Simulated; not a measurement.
# H3Si3Ga3Ca3, a composed functional: a self-consistent calculation at fixed positions

Program: an electronic-structure code (development build), plane waves with its own PAW datasets. The cell is a slab in vacuum. It was generated, and needn't be a real material.

## Input

Lengths are in Å, energies in eV and positions fractional. Keys for the starting density, mixing and convergence are left out.

```yaml
crystal:
  lattice:
    - [4.095712, 0.0, 0.0]
    - [0.00358, 4.778727, 0.0]
    - [0.0, 0.0, 23.567795]
  atoms:
    - { symbol: H, position: [0.099379, 0.919819, 0.074507] }
    - { symbol: H, position: [0.563046, 0.899432, 0.22742] }
    - { symbol: H, position: [0.078491, 0.920901, 0.37611] }
    - { symbol: Si, position: [0.600407, 0.444939, 0.025027] }
    - { symbol: Si, position: [0.096588, 0.403834, 0.173276] }
    - { symbol: Si, position: [0.586024, 0.438337, 0.323137] }
    - { symbol: Ga, position: [0.082485, 0.56057, 0.075434] }
    - { symbol: Ga, position: [0.588353, 0.549655, 0.223073] }
    - { symbol: Ga, position: [0.102671, 0.537755, 0.374989] }
    - { symbol: Ca, position: [0.595194, 0.996769, 0.122635] }
    - { symbol: Ca, position: [0.082226, 0.996972, 0.278658] }
    - { symbol: Ca, position: [0.590396, 0.963415, 0.425554] }
kpoints:
  mp_grid: { grid: [5, 4, 1], shift: [0.0, 0.5, 0.0] }
magnetization:
  spin_polarized: false
scf:
  occupations: { method: fermi_dirac }
  lower_state_search: "off"
hamiltonian:
  pseudopotentials: { kind: paw }
  xc: { exchange: r2scan, correlation: pbe }
basis:
  ecutwfc: 500
```

## Result

- Free energy: -18801.0574 eV per cell, -1566.7548 eV per atom (its zero depends on the PAW datasets)
- Energy extrapolated to zero smearing: -18800.9982 eV per cell
- Valence electrons: 84
- k-points at the start of the run: 10
- Spin: not polarised

Electrons near each atom are the smooth valence density's integral over a sphere (radii in Å: H 0.66, Si 1.40, Ga 1.40, Ca 1.40). The spheres may overlap, only waves up to 11 Å⁻¹ are summed, and the values aren't ionic charges.

| Atom | Electrons |
|---|---|
| H 1 | 0.66 |
| H 2 | 0.69 |
| H 3 | 0.67 |
| Si 4 | 3.02 |
| Si 5 | 3.38 |
| Si 6 | 3.41 |
| Ga 7 | 12.32 |
| Ga 8 | 12.31 |
| Ga 9 | 12.14 |
| Ca 10 | 8.39 |
| Ca 11 | 8.38 |
| Ca 12 | 8.31 |

Long-wave Fourier components of the smooth valence density, as its integral over the cell times exp(-iG·r), in electrons:

| h k l | d, Å | Re | Im |
|---|---|---|---|
| 0 0 1 | 23.568 | 5.39 | -58.5 |
| 0 0 2 | 11.784 | -8.76 | -1.54 |
| 0 0 3 | 7.856 | 5.11 | -18.9 |
| 0 0 4 | 5.892 | -10.8 | -3.86 |
| 0 1 0 | 4.779 | -13.8 | 10.1 |
| 0 0 5 | 4.714 | 4.09 | -11.1 |
| 0 1 1 | 4.683 | -0.50 | 9.36 |
| 0 1 -1 | 4.683 | -14.1 | -9.30 |
| 0 1 2 | 4.428 | 1.44 | 2.80 |
| 0 1 -2 | 4.428 | 1.26 | -2.09 |
| 1 0 0 | 4.096 | 2.26 | -1.46 |
| 0 1 3 | 4.083 | -2.61 | 2.49 |
| 0 1 -3 | 4.083 | -11.9 | -1.79 |
| 1 0 1 | 4.035 | 0.09 | 0.57 |

This state isn't known to be the ground state.
